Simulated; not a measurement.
# Pd6Te4, PBE: a self-consistent calculation at fixed positions

Program: an electronic-structure code (development build), plane waves with its own PAW datasets. The cell is a known structure type with other elements put in, then strained and with its atoms displaced. It was generated, and needn't be a real material.

## Input

Lengths are in Å, energies in eV and positions fractional. Keys for the starting density, mixing and convergence are left out.

```yaml
crystal:
  lattice:
    - [7.178587, 0.096344, 0.108473]
    - [0.096344, 7.270767, 0.180715]
    - [0.06681, 0.111305, 4.548324]
  atoms:
    - { symbol: Pd, position: [0.010491, 0.996883, 0.040722] }
    - { symbol: Pd, position: [0.505619, 0.517938, 0.068718] }
    - { symbol: Pd, position: [0.313966, 0.815517, 0.247282] }
    - { symbol: Pd, position: [0.876671, 0.667735, 0.720606] }
    - { symbol: Pd, position: [0.643775, 0.135159, 0.285846] }
    - { symbol: Pd, position: [0.142294, 0.349807, 0.730465] }
    - { symbol: Te, position: [0.225032, 0.713827, 0.679891] }
    - { symbol: Te, position: [0.678164, 0.816371, 0.324356] }
    - { symbol: Te, position: [0.819623, 0.304628, 0.764516] }
    - { symbol: Te, position: [0.330238, 0.177003, 0.349124] }
kpoints:
  mp_grid: { grid: [3, 3, 4], shift: [0.0, 0.0, 0.5] }
magnetization:
  spin_polarized: false
scf:
  occupations: { method: fermi_dirac }
  lower_state_search: "off"
hamiltonian:
  pseudopotentials: { kind: paw }
  xc: pbe
basis:
  ecutwfc: 420
```

## Result

- Free energy: -69755.5645 eV per cell, -6975.5564 eV per atom (its zero depends on the PAW datasets)
- Energy extrapolated to zero smearing: -69755.4861 eV per cell
- Valence electrons: 172
- k-points at the start of the run: 18
- Spin: not polarised

Electrons near each atom are the smooth valence density's integral over a sphere (radii in Å: Pd 1.40, Te 1.40). The spheres may overlap, only waves up to 11 Å⁻¹ are summed, and the values aren't ionic charges.

| Atom | Electrons |
|---|---|
| Pd 1 | 17.10 |
| Pd 2 | 17.08 |
| Pd 3 | 17.79 |
| Pd 4 | 17.34 |
| Pd 5 | 17.68 |
| Pd 6 | 17.45 |
| Te 7 | 14.48 |
| Te 8 | 14.28 |
| Te 9 | 14.19 |
| Te 10 | 14.29 |

Long-wave Fourier components of the smooth valence density, as its integral over the cell times exp(-iG·r), in electrons:

| h k l | d, Å | Re | Im |
|---|---|---|---|
| 0 1 0 | 7.262 | 3.83 | 6.62 |
| 1 0 0 | 7.174 | 0.65 | -4.87 |
| 1 1 0 | 5.170 | 9.11 | 0.34 |
| 1 -1 0 | 5.040 | -2.03 | 1.89 |
| 0 0 1 | 4.543 | 3.23 | -7.46 |
| 0 1 1 | 3.938 | 1.19 | -42.2 |
| 1 0 1 | 3.889 | 4.71 | 52.6 |
| 1 0 -1 | 3.789 | 4.81 | -45.2 |
| 0 1 -1 | 3.770 | -7.11 | 39.2 |
| 0 2 0 | 3.631 | -27.2 | -3.21 |
| 2 0 0 | 3.587 | -17.8 | -0.17 |
| 1 1 1 | 3.510 | 38.2 | -19.0 |
| 1 -1 -1 | 3.397 | 23.4 | 8.74 |
| 1 -1 1 | 3.352 | 21.4 | -5.40 |

This state isn't known to be the ground state.
